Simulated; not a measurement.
# Lu3S6Na3, PBE: a self-consistent calculation at fixed positions

Program: an electronic-structure code (development build), plane waves with its own PAW datasets. The cell is a slab in vacuum. It was generated, and needn't be a real material.

## Input

Lengths are in Å, energies in eV and positions fractional. Keys for the starting density, mixing and convergence are left out.

```yaml
crystal:
  lattice:
    - [3.900725, 0.0, 0.0]
    - [0.006905, 6.956426, 0.0]
    - [0.0, 0.0, 20.393516]
  atoms:
    - { symbol: Lu, position: [0.817038, 0.950975, 0.02195] }
    - { symbol: Lu, position: [0.346078, 0.814265, 0.188022] }
    - { symbol: Lu, position: [0.822597, 0.683473, 0.353008] }
    - { symbol: S, position: [0.843791, 0.652356, 0.107648] }
    - { symbol: S, position: [0.3101, 0.472854, 0.28325] }
    - { symbol: S, position: [0.85154, 0.301119, 0.424628] }
    - { symbol: S, position: [0.293103, 0.093815, 0.119011] }
    - { symbol: S, position: [0.849489, 0.968228, 0.274628] }
    - { symbol: S, position: [0.311498, 0.818194, 0.427694] }
    - { symbol: Na, position: [0.375079, 0.440524, 0.033466] }
    - { symbol: Na, position: [0.839942, 0.30505, 0.201571] }
    - { symbol: Na, position: [0.425037, 0.130477, 0.345487] }
kpoints:
  mp_grid: { grid: [5, 3, 1], shift: [0.5, 0.5, 0.0] }
magnetization:
  spin_polarized: false
scf:
  occupations: { method: fermi_dirac }
  lower_state_search: "off"
hamiltonian:
  pseudopotentials: { kind: paw }
  xc: pbe
basis:
  ecutwfc: 420
```

## Result

- Free energy: -54080.8402 eV per cell, -4506.7367 eV per atom (its zero depends on the PAW datasets)
- Energy extrapolated to zero smearing: -54080.6987 eV per cell
- Valence electrons: 138
- k-points at the start of the run: 8
- Spin: not polarised

Electrons near each atom are the smooth valence density's integral over a sphere (radii in Å: Lu 1.40, S 1.32, Na 1.40). The spheres may overlap, only waves up to 11 Å⁻¹ are summed, and the values aren't ionic charges.

| Atom | Electrons |
|---|---|
| Lu 1 | 22.61 |
| Lu 2 | 22.84 |
| Lu 3 | 22.84 |
| S 4 | 5.36 |
| S 5 | 5.30 |
| S 6 | 4.93 |
| S 7 | 5.41 |
| S 8 | 5.43 |
| S 9 | 5.20 |
| Na 10 | 8.21 |
| Na 11 | 8.29 |
| Na 12 | 8.46 |

Long-wave Fourier components of the smooth valence density, as its integral over the cell times exp(-iG·r), in electrons:

| h k l | d, Å | Re | Im |
|---|---|---|---|
| 0 0 1 | 20.393 | 21.3 | -88.3 |
| 0 0 2 | 10.197 | -5.05 | 1.11 |
| 0 1 0 | 6.956 | 18.4 | 33.2 |
| 0 0 3 | 6.798 | 27.0 | -20.2 |
| 0 1 1 | 6.584 | 43.7 | -3.78 |
| 0 1 -1 | 6.584 | -4.96 | 7.17 |
| 0 1 2 | 5.747 | 7.94 | -19.3 |
| 0 1 -2 | 5.747 | 11.7 | 4.87 |
| 0 0 4 | 5.098 | -2.09 | -5.03 |
| 0 1 3 | 4.862 | 6.71 | 2.61 |
| 0 1 -3 | 4.862 | -2.35 | 4.65 |
| 0 1 4 | 4.112 | 9.53 | -7.53 |
| 0 1 -4 | 4.112 | 16.8 | -13.7 |
| 0 0 5 | 4.079 | 37.3 | 7.60 |

This state isn't known to be the ground state.
